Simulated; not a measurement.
# Mg4F11OK4, r2SCAN: a self-consistent calculation at fixed positions

Program: an electronic-structure code (development build), plane waves with its own PAW datasets. The cell is a crystal's, with a point defect. It was generated, and needn't be a real material.

## Input

Lengths are in Å, energies in eV and positions fractional. Keys for the starting density, mixing and convergence are left out.

```yaml
crystal:
  lattice:
    - [3.95258201, 3.95258201, 0.0]
    - [-3.95258201, 3.95258201, 0.0]
    - [0.0, 0.0, 7.90516402]
  atoms:
    - { symbol: Mg, position: [0.0, 0.0, 0.0] }
    - { symbol: Mg, position: [0.0, 0.0, 0.5] }
    - { symbol: Mg, position: [0.5, 0.5, 0.0] }
    - { symbol: Mg, position: [0.5, 0.5, 0.5] }
    - { symbol: F, position: [0.25, 0.75, 0.0] }
    - { symbol: F, position: [0.25, 0.75, 0.5] }
    - { symbol: F, position: [0.75, 0.25, 0.0] }
    - { symbol: F, position: [0.75, 0.25, 0.5] }
    - { symbol: F, position: [0.25, 0.25, 0.0] }
    - { symbol: F, position: [0.25, 0.25, 0.5] }
    - { symbol: F, position: [0.75, 0.75, 0.0] }
    - { symbol: F, position: [0.75, 0.75, 0.5] }
    - { symbol: F, position: [0.0, 0.0, 0.25] }
    - { symbol: F, position: [0.0, 0.0, 0.75] }
    - { symbol: F, position: [0.5, 0.5, 0.25] }
    - { symbol: O, position: [0.5, 0.5, 0.75], spin: 1.0 }
    - { symbol: K, position: [0.5, 0.0, 0.25] }
    - { symbol: K, position: [0.5, 0.0, 0.75] }
    - { symbol: K, position: [0.0, 0.5, 0.25] }
    - { symbol: K, position: [0.0, 0.5, 0.75] }
kpoints:
  mp_grid: { grid: [3, 3, 3], shift: [0.5, 0.5, 0.0] }
magnetization:
  spin_polarized: true
scf:
  occupations: { method: fermi_dirac }
hamiltonian:
  pseudopotentials: { kind: paw }
  xc: r2scan
basis:
  ecutwfc: 500
```

## Result

- Free energy: -23384.2229 eV per cell, -1169.2111 eV per atom (its zero depends on the PAW datasets)
- Energy extrapolated to zero smearing: -23384.2227 eV per cell
- Valence electrons: 159
- k-points at the start of the run: 14 (the crystal's symmetry wasn't imposed)
- Spin: collinear
- Total spin moment of the cell: about 1.0 μB

Electrons near each atom are the smooth valence density's integral over a sphere (radii in Å: Mg 1.40, F 0.96, O 0.95, K 1.40). The spheres may overlap, only waves up to 11 Å⁻¹ are summed, and the values aren't ionic charges. The spin moments are the program's own, from other spheres that don't overlap.

| Atom | Electrons | Spin moment, μB |
|---|---|---|
| Mg 1 | 9.99 | 0.00 |
| Mg 2 | 9.99 | 0.00 |
| Mg 3 | 10.06 | 0.00 |
| Mg 4 | 10.06 | 0.00 |
| F 5 | 6.79 | 0.01 |
| F 6 | 6.79 | 0.01 |
| F 7 | 6.79 | 0.01 |
| F 8 | 6.79 | 0.01 |
| F 9 | 6.79 | 0.00 |
| F 10 | 6.79 | 0.00 |
| F 11 | 6.79 | 0.00 |
| F 12 | 6.79 | 0.00 |
| F 13 | 6.79 | 0.00 |
| F 14 | 6.79 | 0.00 |
| F 15 | 6.79 | 0.00 |
| O 16 | 5.51 | 0.78 |
| K 17 | 7.86 | 0.00 |
| K 18 | 7.87 | 0.01 |
| K 19 | 7.86 | 0.00 |
| K 20 | 7.87 | 0.01 |

Long-wave Fourier components of the smooth valence density, as its integral over the cell times exp(-iG·r), in electrons:

| h k l | d, Å | Re | Im |
|---|---|---|---|
| 0 0 1 | 7.905 | 0.00 | -1.04 |
| 0 1 0 | 5.590 | 1.03 | 0.00 |
| 1 0 0 | 5.590 | 1.03 | 0.00 |
| 0 1 1 | 4.564 | 0.00 | 1.06 |
| 0 1 -1 | 4.564 | 0.00 | -1.06 |
| 1 0 1 | 4.564 | 0.00 | 1.06 |
| 1 0 -1 | 4.564 | 0.00 | -1.06 |
| 0 0 2 | 3.953 | 32.4 | 0.00 |
| 1 1 0 | 3.953 | 30.1 | 0.00 |
| 1 -1 0 | 3.953 | 30.4 | 0.00 |
| 1 1 1 | 3.535 | 0.00 | -1.16 |
| 1 1 -1 | 3.535 | 0.00 | 1.16 |
| 1 -1 1 | 3.535 | 0.00 | -0.98 |
| 1 -1 -1 | 3.535 | 0.00 | 0.98 |

This state isn't known to be the ground state.
